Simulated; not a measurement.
# EuAg4In8, RPBE: a self-consistent calculation at fixed positions

Program: an electronic-structure code (development build), plane waves with its own PAW datasets. The cell is strained, with displaced atoms. It was generated, and needn't be a real material.

## Input

Lengths are in Å, energies in eV and positions fractional. Keys for the starting density, mixing and convergence are left out.

```yaml
crystal:
  lattice:
    - [-0.013416, 0.024224, 5.69453]
    - [4.992041, -5.103346, 2.815205]
    - [4.934966, 5.032855, -2.838059]
  atoms:
    - { symbol: Eu, position: [0.955469, 0.007974, 0.986825] }
    - { symbol: Ag, position: [0.517987, 0.006814, 0.493851] }
    - { symbol: Ag, position: [0.522078, 0.494802, 0.048857] }
    - { symbol: Ag, position: [0.051837, 0.984696, 0.515254] }
    - { symbol: Ag, position: [0.998884, 0.509369, 0.963583] }
    - { symbol: In, position: [0.953957, 0.307988, 0.347868] }
    - { symbol: In, position: [0.375153, 0.606636, 0.349518] }
    - { symbol: In, position: [0.960157, 0.63091, 0.649217] }
    - { symbol: In, position: [0.662828, 0.345075, 0.648775] }
    - { symbol: In, position: [0.479168, 0.796445, 0.785807] }
    - { symbol: In, position: [0.29439, 0.195457, 0.76837] }
    - { symbol: In, position: [0.480839, 0.180841, 0.202329] }
    - { symbol: In, position: [0.700189, 0.794016, 0.17807] }
kpoints:
  mp_grid: { grid: [4, 3, 3], shift: [0.5, 0.5, 0.5] }
magnetization:
  spin_polarized: false
scf:
  occupations: { method: fermi_dirac }
  lower_state_search: "off"
hamiltonian:
  pseudopotentials: { kind: paw }
  xc: rpbe
basis:
  ecutwfc: 420
```

## Result

- Free energy: -84014.0545 eV per cell, -6462.6196 eV per atom (its zero depends on the PAW datasets)
- Energy extrapolated to zero smearing: -84013.5810 eV per cell
- Valence electrons: 197
- k-points at the start of the run: 18
- Spin: not polarised

Electrons near each atom are the smooth valence density's integral over a sphere (radii in Å: Eu 1.40, Ag 1.40, In 1.40). The spheres may overlap, only waves up to 11 Å⁻¹ are summed, and the values aren't ionic charges.

| Atom | Electrons |
|---|---|
| Eu 1 | 14.74 |
| Ag 2 | 18.15 |
| Ag 3 | 18.17 |
| Ag 4 | 18.20 |
| Ag 5 | 18.15 |
| In 6 | 11.52 |
| In 7 | 11.47 |
| In 8 | 11.47 |
| In 9 | 11.49 |
| In 10 | 11.59 |
| In 11 | 11.59 |
| In 12 | 11.57 |
| In 13 | 11.56 |

Long-wave Fourier components of the smooth valence density, as its integral over the cell times exp(-iG·r), in electrons:

| h k l | d, Å | Re | Im |
|---|---|---|---|
| 0 1 0 | 7.150 | 2.58 | -3.26 |
| 0 0 1 | 7.051 | -1.04 | 2.02 |
| 0 1 -1 | 5.080 | -29.6 | 1.88 |
| 1 0 0 | 4.985 | -7.18 | 7.06 |
| 0 1 1 | 4.963 | -34.3 | 6.10 |
| 1 1 -1 | 4.950 | -8.04 | 14.8 |
| 1 0 -1 | 4.949 | -4.30 | -5.51 |
| 1 1 0 | 4.930 | -4.02 | -5.48 |
| 0 2 0 | 3.575 | 31.8 | -6.42 |
| 1 -1 0 | 3.570 | 5.03 | -5.11 |
| 1 0 1 | 3.538 | 8.22 | 17.8 |
| 1 2 -1 | 3.537 | 8.64 | -17.6 |
| 1 -1 -1 | 3.536 | 1.90 | 14.0 |
| 0 0 2 | 3.525 | 23.3 | -7.72 |

This state isn't known to be the ground state.
